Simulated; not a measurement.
# BaF6Cr, r2SCAN: a self-consistent calculation at fixed positions

Program: an electronic-structure code (development build), plane waves with its own PAW datasets. The cell matches entry 1525278 of the Crystallography Open Database, at 0.995 times its volume per atom.

## Input

Lengths are in Å, energies in eV and positions fractional. Keys for the starting density, mixing and convergence are left out.

```yaml
crystal:
  lattice:
    - [3.65837706, 2.1121636, 2.37534908]
    - [-3.65837706, 2.1121636, 2.37534908]
    - [0.0, -4.22432719, 2.37534908]
  atoms:
    - { symbol: Ba, position: [0.5, 0.5, 0.5] }
    - { symbol: F, position: [0.26, 0.897, 0.26] }
    - { symbol: F, position: [0.26, 0.26, 0.897] }
    - { symbol: F, position: [0.897, 0.26, 0.26] }
    - { symbol: F, position: [0.74, 0.103, 0.74] }
    - { symbol: F, position: [0.103, 0.74, 0.74] }
    - { symbol: F, position: [0.74, 0.74, 0.103] }
    - { symbol: Cr, position: [0.0, 0.0, 0.0] }
kpoints:
  mp_grid: { grid: [4, 4, 4], shift: [0.5, 0.5, 0.5] }
magnetization:
  spin_polarized: true
scf:
  occupations: { method: fermi_dirac, width: 0.0321 }
hamiltonian:
  pseudopotentials: { kind: paw }
  xc: r2scan
basis:
  ecutwfc: 500
```

## Result

- Free energy: -14215.2323 eV per cell, -1776.9040 eV per atom (its zero depends on the PAW datasets)
- Energy extrapolated to zero smearing: -14215.2322 eV per cell
- Valence electrons: 66
- k-points at the start of the run: 32 (the crystal's symmetry wasn't imposed)
- Spin: collinear
- Total spin moment of the cell: about 2.0 μB

Electrons near each atom are the smooth valence density's integral over a sphere (radii in Å: Ba 1.40, F 0.96, Cr 1.40). The spheres may overlap, only waves up to 11 Å⁻¹ are summed, and the values aren't ionic charges. The spin moments are the program's own, from other spheres that don't overlap.

| Atom | Electrons | Spin moment, μB |
|---|---|---|
| Ba 1 | 7.30 | 0.00 |
| F 2 | 6.76 | 0.02 |
| F 3 | 6.75 | 0.00 |
| F 4 | 6.75 | 0.00 |
| F 5 | 6.76 | 0.02 |
| F 6 | 6.75 | 0.00 |
| F 7 | 6.75 | 0.00 |
| Cr 8 | 15.22 | 1.61 |

Long-wave Fourier components of the smooth valence density, as its integral over the cell times exp(-iG·r), in electrons:

| h k l | d, Å | Re | Im |
|---|---|---|---|
| 0 1 0 | 4.735 | 13.9 | 0.00 |
| 1 0 0 | 4.735 | 13.8 | 0.00 |
| 0 0 1 | 4.735 | 13.8 | 0.00 |
| 1 -1 0 | 3.658 | 11.1 | 0.00 |
| 0 1 -1 | 3.658 | 11.1 | 0.00 |
| 1 0 -1 | 3.658 | 11.1 | 0.00 |
| 0 1 1 | 3.106 | 14.2 | 0.00 |
| 1 0 1 | 3.106 | 14.1 | 0.00 |
| 1 1 0 | 3.106 | 14.2 | 0.00 |
| 1 -1 1 | 2.895 | 15.1 | 0.00 |
| 1 -1 -1 | 2.895 | 15.1 | 0.00 |
| 1 1 -1 | 2.895 | 15.1 | 0.00 |
| 1 1 1 | 2.375 | -18.9 | 0.00 |
| 0 2 0 | 2.368 | -6.38 | 0.00 |

This state isn't known to be the ground state.
